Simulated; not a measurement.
# Ge2Br6, a composed functional: a self-consistent calculation at fixed positions

Program: an electronic-structure code (development build), plane waves with its own PAW datasets. The cell is a slab in vacuum. It was generated, and needn't be a real material.

## Input

Lengths are in Å, energies in eV and positions fractional. Keys for the starting density, mixing and convergence are left out.

```yaml
crystal:
  lattice:
    - [6.078543, 0.0, 0.0]
    - [0.009965, -6.0473, 0.0]
    - [0.0, 0.0, 22.28407826]
  atoms:
    - { symbol: Ge, position: [0.005248, 0.986066, 0.38143826] }
    - { symbol: Ge, position: [0.472982, 0.481964, 0.53847261] }
    - { symbol: Br, position: [0.96924, 0.259231, 0.52933877] }
    - { symbol: Br, position: [0.716829, 0.485162, 0.39616192] }
    - { symbol: Br, position: [0.939383, 0.69969, 0.54099559] }
    - { symbol: Br, position: [0.25167, 0.47464, 0.42411917] }
    - { symbol: Br, position: [0.479983, 0.983706, 0.61856174] }
    - { symbol: Br, position: [0.496623, 0.971924, 0.46975651] }
kpoints:
  mp_grid: { grid: [3, 3, 1], shift: [0.5, 0.5, 0.0] }
magnetization:
  spin_polarized: false
scf:
  occupations: { method: fermi_dirac, width: 0.0438 }
  lower_state_search: "off"
hamiltonian:
  pseudopotentials: { kind: paw }
  xc: { exchange: { b88: 0.44, rpw86: 0.56 }, correlation: pbe }
efield:
  axis: 3
  dipole_correction: true
basis:
  ecutwfc: 420
```

## Result

- Free energy: -25478.0008 eV per cell, -3184.7501 eV per atom (its zero depends on the PAW datasets)
- Energy extrapolated to zero smearing: -25477.9723 eV per cell
- Valence electrons: 70
- k-points at the start of the run: 5
- Spin: not polarised

Electrons near each atom are the smooth valence density's integral over a sphere (radii in Å: Ge 1.40, Br 1.40). The spheres may overlap, only waves up to 11 Å⁻¹ are summed, and the values aren't ionic charges.

| Atom | Electrons |
|---|---|
| Ge 1 | 12.06 |
| Ge 2 | 12.08 |
| Br 3 | 5.86 |
| Br 4 | 5.89 |
| Br 5 | 5.85 |
| Br 6 | 5.91 |
| Br 7 | 5.87 |
| Br 8 | 5.89 |

Long-wave Fourier components of the smooth valence density, as its integral over the cell times exp(-iG·r), in electrons:

| h k l | d, Å | Re | Im |
|---|---|---|---|
| 0 0 1 | 22.284 | -60.5 | -6.94 |
| 0 0 2 | 11.142 | 36.9 | 9.12 |
| 0 0 3 | 7.428 | -11.0 | -4.48 |
| 1 0 0 | 6.079 | -1.77 | -0.18 |
| 0 1 0 | 6.047 | -1.95 | -0.42 |
| 1 0 1 | 5.864 | 3.78 | -10.2 |
| 1 0 -1 | 5.864 | 2.23 | 11.1 |
| 0 1 1 | 5.836 | 4.27 | -2.06 |
| 0 1 -1 | 5.836 | 4.70 | 3.45 |
| 0 0 4 | 5.571 | -6.31 | -5.26 |
| 1 0 2 | 5.336 | -6.60 | 14.0 |
| 1 0 -2 | 5.336 | -5.42 | -16.2 |
| 0 1 2 | 5.315 | -9.86 | 3.93 |
| 0 1 -2 | 5.315 | -10.4 | -6.60 |

This state isn't known to be the ground state.
